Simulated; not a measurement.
# F2S2Pr2O, LDA: a self-consistent calculation at fixed positions

Program: an electronic-structure code (development build), plane waves with its own PAW datasets. The cell is a crystal's, with a point defect. It was generated, and needn't be a real material.

## Input

Lengths are in Å, energies in eV and positions fractional. Keys for the starting density, mixing and convergence are left out.

```yaml
crystal:
  lattice:
    - [3.995178, 0.00963, 0.010693]
    - [0.00963, 4.030555, 0.016966]
    - [0.018693, 0.029659, 7.04441]
  atoms:
    - { symbol: F, position: [0.741711, 0.219444, 0.992968] }
    - { symbol: F, position: [0.272817, 0.753586, 0.972218] }
    - { symbol: S, position: [0.245945, 0.259656, 0.649351] }
    - { symbol: S, position: [0.744761, 0.803783, 0.359957] }
    - { symbol: Pr, position: [0.274153, 0.253746, 0.25169], spin: 2.0 }
    - { symbol: Pr, position: [0.730194, 0.720588, 0.78142], spin: 2.0 }
    - { symbol: O, position: [0.792072, 0.21848, 0.484393] }
kpoints:
  mp_grid: { grid: [5, 5, 3], shift: [0.0, 0.5, 0.0] }
magnetization:
  spin_polarized: true
  magnetic_field: -29.29
scf:
  occupations: { method: methfessel_paxton, width: 0.0205 }
hamiltonian:
  pseudopotentials: { kind: paw }
  xc: lda
basis:
  ecutwfc: 420
```

## Result

- Free energy: -17393.6296 eV per cell, -2484.8042 eV per atom (its zero depends on the PAW datasets)
- Energy extrapolated to zero smearing: -17393.6297 eV per cell
- Valence electrons: 58
- k-points at the start of the run: 38
- Spin: collinear
- Total spin moment of the cell: about -4.0 μB

Electrons near each atom are the smooth valence density's integral over a sphere (radii in Å: F 0.96, S 1.32, Pr 1.40, O 0.95). The spheres may overlap, only waves up to 11 Å⁻¹ are summed, and the values aren't ionic charges. The spin moments are the program's own, from other spheres that don't overlap.

| Atom | Electrons | Spin moment, μB |
|---|---|---|
| F 1 | 6.67 | 0.01 |
| F 2 | 6.69 | 0.01 |
| S 3 | 5.37 | 0.10 |
| S 4 | 5.46 | 0.00 |
| Pr 5 | 10.41 | -1.97 |
| Pr 6 | 10.38 | -1.84 |
| O 7 | 5.55 | 0.01 |

Long-wave Fourier components of the smooth valence density, as its integral over the cell times exp(-iG·r), in electrons:

| h k l | d, Å | Re | Im |
|---|---|---|---|
| 0 0 1 | 7.044 | 3.22 | 0.96 |
| 0 1 0 | 4.030 | 1.70 | -5.29 |
| 1 0 0 | 3.995 | -2.10 | 4.80 |
| 0 0 2 | 3.522 | 1.16 | 6.34 |
| 0 1 1 | 3.511 | -9.93 | 3.89 |
| 0 1 -1 | 3.486 | 9.03 | 8.16 |
| 1 0 1 | 3.483 | -9.34 | -3.02 |
| 1 0 -1 | 3.467 | 4.38 | -3.16 |
| 1 1 0 | 2.844 | -0.17 | 0.27 |
| 1 -1 0 | 2.831 | 0.58 | 3.31 |
| 0 1 2 | 2.663 | -3.42 | -2.65 |
| 1 0 2 | 2.649 | -3.75 | 4.26 |
| 1 1 1 | 2.646 | 10.2 | 0.77 |
| 0 1 -2 | 2.641 | 8.47 | -3.99 |

This state isn't known to be the ground state. An open f shell has many self-consistent states, and a run often ends in a higher one.
